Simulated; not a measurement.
# CeFe2Si2, r2SCAN: a self-consistent calculation at fixed positions

Program: an electronic-structure code (development build), plane waves with its own PAW datasets. The cell is a known structure type with other elements put in, at an estimated volume. It was generated, and needn't be a real material.

## Input

Lengths are in Å, energies in eV and positions fractional. Keys for the starting density, mixing and convergence are left out.

```yaml
crystal:
  lattice:
    - [0.0, 3.907393, 0.0]
    - [3.907393, 0.0, 0.0]
    - [1.953697, 1.953697, -5.214829]
  atoms:
    - { symbol: Ce, position: [0.0, 0.0, 0.0] }
    - { symbol: Fe, position: [0.75, 0.25, 0.5] }
    - { symbol: Fe, position: [0.25, 0.75, 0.5] }
    - { symbol: Si, position: [0.375, 0.375, 0.25] }
    - { symbol: Si, position: [0.625, 0.625, 0.75] }
kpoints:
  mp_grid: { grid: [5, 5, 4], shift: [0.0, 0.0, 0.5] }
magnetization:
  spin_polarized: false
scf:
  occupations: { method: fermi_dirac }
  lower_state_search: "off"
hamiltonian:
  pseudopotentials: { kind: paw }
  xc: r2scan
basis:
  ecutwfc: 500
```

## Result

- Free energy: -16841.3963 eV per cell, -3368.2793 eV per atom (its zero depends on the PAW datasets)
- Energy extrapolated to zero smearing: -16841.2626 eV per cell
- Valence electrons: 52
- k-points at the start of the run: 30
- Spin: not polarised

Electrons near each atom are the smooth valence density's integral over a sphere (radii in Å: Ce 1.40, Fe 1.40, Si 1.40). The spheres may overlap, only waves up to 11 Å⁻¹ are summed, and the values aren't ionic charges.

| Atom | Electrons |
|---|---|
| Ce 1 | 9.32 |
| Fe 2 | 16.02 |
| Fe 3 | 16.02 |
| Si 4 | 3.77 |
| Si 5 | 3.77 |

Long-wave Fourier components of the smooth valence density, as its integral over the cell times exp(-iG·r), in electrons:

| h k l | d, Å | Re | Im |
|---|---|---|---|
| 0 0 1 | 5.215 | -20.0 | 0.00 |
| 0 1 0 | 3.659 | 3.65 | 0.00 |
| 0 1 1 | 3.659 | 3.65 | 0.00 |
| 1 0 0 | 3.659 | 3.65 | 0.00 |
| 1 0 1 | 3.659 | 3.65 | 0.00 |
| 1 1 1 | 2.763 | -16.4 | 0.00 |
| 1 -1 0 | 2.763 | -16.4 | 0.00 |
| 0 0 2 | 2.607 | 22.8 | 0.00 |
| 0 1 2 | 2.597 | 4.30 | 0.00 |
| 0 1 -1 | 2.597 | 4.30 | 0.00 |
| 1 0 2 | 2.597 | 4.30 | 0.00 |
| 1 0 -1 | 2.597 | 4.30 | 0.00 |
| 1 1 0 | 2.441 | 22.8 | 0.00 |
| 1 1 2 | 2.441 | 22.8 | 0.00 |

This state isn't known to be the ground state.
